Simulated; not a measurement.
# Mo2P2O10, r2SCAN: a self-consistent calculation at fixed positions

Program: an electronic-structure code (development build), plane waves with its own PAW datasets. The cell is strained, with displaced atoms. It was generated, and needn't be a real material.

## Input

Lengths are in Å, energies in eV and positions fractional. Keys for the starting density, mixing and convergence are left out.

```yaml
crystal:
  lattice:
    - [3.663723, 3.573061, -0.004508]
    - [3.66248, -3.571784, 0.006453]
    - [3.42187, 0.010344, -6.351717]
  atoms:
    - { symbol: Mo, position: [0.745237, 0.255697, 0.499658] }
    - { symbol: Mo, position: [0.265439, 0.743862, 0.996874] }
    - { symbol: P, position: [0.850073, 0.619398, 0.776459] }
    - { symbol: P, position: [0.617346, 0.850816, 0.275288] }
    - { symbol: O, position: [0.06922, 0.40817, 0.270291] }
    - { symbol: O, position: [0.417527, 0.077753, 0.77045] }
    - { symbol: O, position: [0.91588, 0.875093, 0.582313] }
    - { symbol: O, position: [0.876949, 0.908038, 0.08883] }
    - { symbol: O, position: [0.092449, 0.540364, 0.860417] }
    - { symbol: O, position: [0.545809, 0.099892, 0.356625] }
    - { symbol: O, position: [0.796411, 0.380656, 0.720345] }
    - { symbol: O, position: [0.382105, 0.799582, 0.217435] }
    - { symbol: O, position: [0.546261, 0.542972, 0.954121] }
    - { symbol: O, position: [0.551244, 0.551794, 0.446706] }
kpoints:
  mp_grid: { grid: [4, 4, 3], shift: [0.5, 0.0, 0.5] }
magnetization:
  spin_polarized: false
scf:
  occupations: { method: fermi_dirac }
  lower_state_search: "off"
hamiltonian:
  pseudopotentials: { kind: paw }
  xc: r2scan
basis:
  ecutwfc: 500
```

## Result

- Free energy: -17140.1499 eV per cell, -1224.2964 eV per atom (its zero depends on the PAW datasets)
- Energy extrapolated to zero smearing: -17140.0145 eV per cell
- Valence electrons: 98
- k-points at the start of the run: 24
- Spin: not polarised

Electrons near each atom are the smooth valence density's integral over a sphere (radii in Å: Mo 1.40, P 1.39, O 0.95). The spheres may overlap, only waves up to 11 Å⁻¹ are summed, and the values aren't ionic charges.

| Atom | Electrons |
|---|---|
| Mo 1 | 13.48 |
| Mo 2 | 13.50 |
| P 3 | 9.98 |
| P 4 | 10.23 |
| O 5 | 5.71 |
| O 6 | 5.72 |
| O 7 | 5.96 |
| O 8 | 5.98 |
| O 9 | 5.91 |
| O 10 | 5.90 |
| O 11 | 6.06 |
| O 12 | 6.08 |
| O 13 | 6.03 |
| O 14 | 6.03 |

Long-wave Fourier components of the smooth valence density, as the integral over the cell of the density times exp(-iG·r), in electrons:

| h k l | d, Å | Re | Im |
|---|---|---|---|
| 0 0 1 | 6.353 | 0.18 | -0.33 |
| 0 1 0 | 4.791 | -6.02 | 8.40 |
| 1 0 0 | 4.785 | -6.36 | 9.24 |
| 1 0 1 | 4.705 | -1.38 | -16.6 |
| 0 1 1 | 4.696 | 0.69 | 16.2 |
| 1 1 1 | 3.660 | -0.56 | -0.34 |
| 1 -1 0 | 3.572 | -20.6 | 0.15 |
| 0 1 -1 | 3.309 | -7.43 | 25.3 |
| 1 0 -1 | 3.302 | 5.93 | -25.4 |
| 1 1 0 | 3.225 | 11.2 | 0.34 |
| 1 0 2 | 3.223 | 3.22 | -5.85 |
| 0 1 2 | 3.216 | 3.35 | -5.26 |
| 0 0 2 | 3.176 | 4.93 | 6.43 |
| 1 1 2 | 3.120 | 33.2 | -0.55 |

This state isn't known to be the ground state.
